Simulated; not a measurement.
# Co4B2, PBE: a self-consistent calculation at fixed positions

Program: an electronic-structure code (development build), plane waves with its own PAW datasets. The cell is strained, with displaced atoms. It was generated, and needn't be a real material.

## Input

Lengths are in Å, energies in eV and positions fractional. Keys for the starting density, mixing and convergence are left out.

```yaml
crystal:
  lattice:
    - [-2.481361, 2.453336, 2.073727]
    - [2.460172, -2.519475, 2.127151]
    - [2.478075, 2.51619, -2.152334]
  atoms:
    - { symbol: Co, position: [0.421645, 0.397204, 0.331898] }
    - { symbol: Co, position: [0.561577, 0.898942, 0.984752] }
    - { symbol: Co, position: [0.115188, 0.141615, 0.682453] }
    - { symbol: Co, position: [0.888941, 0.629045, 0.962554] }
    - { symbol: B, position: [0.879107, 0.39576, 0.42682] }
    - { symbol: B, position: [0.492683, 0.991555, 0.571775] }
kpoints:
  mp_grid: { grid: [6, 6, 5], shift: [0.5, 0.5, 0.5] }
magnetization:
  spin_polarized: false
scf:
  occupations: { method: fermi_dirac }
  lower_state_search: "off"
hamiltonian:
  pseudopotentials: { kind: paw }
  xc: pbe
basis:
  ecutwfc: 420
```

## Result

- Free energy: -20815.7078 eV per cell, -3469.2846 eV per atom (its zero depends on the PAW datasets)
- Energy extrapolated to zero smearing: -20815.5663 eV per cell
- Valence electrons: 74
- k-points at the start of the run: 90
- Spin: not polarised

Electrons near each atom are the smooth valence density's integral over a sphere (radii in Å: Co 1.39, B 1.15). The spheres may overlap, only waves up to 11 Å⁻¹ are summed, and the values aren't ionic charges.

| Atom | Electrons |
|---|---|
| Co 1 | 17.64 |
| Co 2 | 17.89 |
| Co 3 | 17.52 |
| Co 4 | 17.52 |
| B 5 | 3.50 |
| B 6 | 3.28 |

Long-wave Fourier components of the smooth valence density, as the integral over the cell of the density times exp(-iG·r), in electrons:

| h k l | d, Å | Re | Im |
|---|---|---|---|
| 1 -1 0 | 3.505 | 15.5 | -1.98 |
| 0 0 1 | 3.499 | 11.4 | 5.02 |
| 0 1 -1 | 3.258 | 4.25 | 9.10 |
| 1 0 -1 | 3.215 | -0.90 | -0.17 |
| 0 1 0 | 3.183 | -0.37 | -1.70 |
| 1 0 0 | 3.158 | -4.23 | -0.46 |
| 1 -1 1 | 2.484 | -16.5 | -1.47 |
| 1 -1 -1 | 2.469 | -13.4 | -0.86 |
| 1 1 -1 | 2.100 | -37.2 | 6.55 |
| 0 1 -2 | 1.988 | 6.22 | 32.5 |
| 1 -2 1 | 1.982 | -8.37 | 17.7 |
| 1 0 -2 | 1.974 | 2.07 | 25.6 |
| 1 -2 0 | 1.961 | -7.58 | 30.9 |
| 2 -1 -1 | 1.953 | 3.52 | -29.3 |

This state isn't known to be the ground state. Spin polarisation was switched off, and a magnetic state may lie much lower.
